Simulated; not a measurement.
# Na2Bi2P2, BLYP: a self-consistent calculation at fixed positions

Program: an electronic-structure code (development build), plane waves with its own PAW datasets. The cell is a known structure type with other elements put in, at an estimated volume. It was generated, and needn't be a real material.

## Input

Lengths are in Å, energies in eV and positions fractional. Keys for the starting density, mixing and convergence are left out.

```yaml
crystal:
  lattice:
    - [4.299158, 0.0, 0.0]
    - [-2.149579, 3.723184, 0.0]
    - [0.0, 0.0, 10.070384]
  atoms:
    - { symbol: Na, position: [0.0, 0.0, 0.0] }
    - { symbol: Na, position: [0.0, 0.0, 0.5] }
    - { symbol: Bi, position: [0.3333, 0.6667, 0.75] }
    - { symbol: Bi, position: [0.6666, 0.3333, 0.25] }
    - { symbol: P, position: [0.3333, 0.6667, 0.25] }
    - { symbol: P, position: [0.6666, 0.3333, 0.75] }
kpoints:
  mp_grid: { grid: [5, 5, 2], shift: [0.0, 0.0, 0.5] }
magnetization:
  spin_polarized: false
scf:
  occupations: { method: fermi_dirac }
  lower_state_search: "off"
hamiltonian:
  pseudopotentials: { kind: paw }
  xc: blyp
basis:
  ecutwfc: 420
```

## Result

- Free energy: -29346.3857 eV per cell, -4891.0643 eV per atom (its zero depends on the PAW datasets)
- Energy extrapolated to zero smearing: -29346.3326 eV per cell
- Valence electrons: 58
- k-points at the start of the run: 9
- Spin: not polarised

Electrons near each atom are the smooth valence density's integral over a sphere (radii in Å: Na 1.40, Bi 1.40, P 1.39). The spheres may overlap, only waves up to 11 Å⁻¹ are summed, and the values aren't ionic charges.

| Atom | Electrons |
|---|---|
| Na 1 | 8.16 |
| Na 2 | 8.16 |
| Bi 3 | 13.12 |
| Bi 4 | 13.12 |
| P 5 | 4.72 |
| P 6 | 4.72 |

Long-wave Fourier components of the smooth valence density, as its integral over the cell times exp(-iG·r), in electrons:

| h k l | d, Å | Re | Im |
|---|---|---|---|
| 0 0 2 | 5.035 | -14.8 | 0.00 |
| 0 1 0 | 3.723 | 1.84 | 0.00 |
| 1 0 0 | 3.723 | 1.84 | 0.00 |
| 1 -1 0 | 3.723 | 1.84 | 0.00 |
| 0 1 1 | 3.492 | -11.7 | 0.00 |
| 0 1 -1 | 3.492 | 11.7 | 0.00 |
| 1 0 1 | 3.492 | 11.7 | 0.00 |
| 1 0 -1 | 3.492 | -11.7 | 0.00 |
| 1 -1 1 | 3.492 | -11.7 | 0.00 |
| 1 -1 -1 | 3.492 | 11.7 | 0.00 |
| 0 1 2 | 2.994 | 22.9 | 0.00 |
| 0 1 -2 | 2.994 | 22.9 | 0.00 |
| 1 0 2 | 2.994 | 22.9 | 0.00 |
| 1 0 -2 | 2.994 | 22.9 | 0.00 |

This state isn't known to be the ground state.
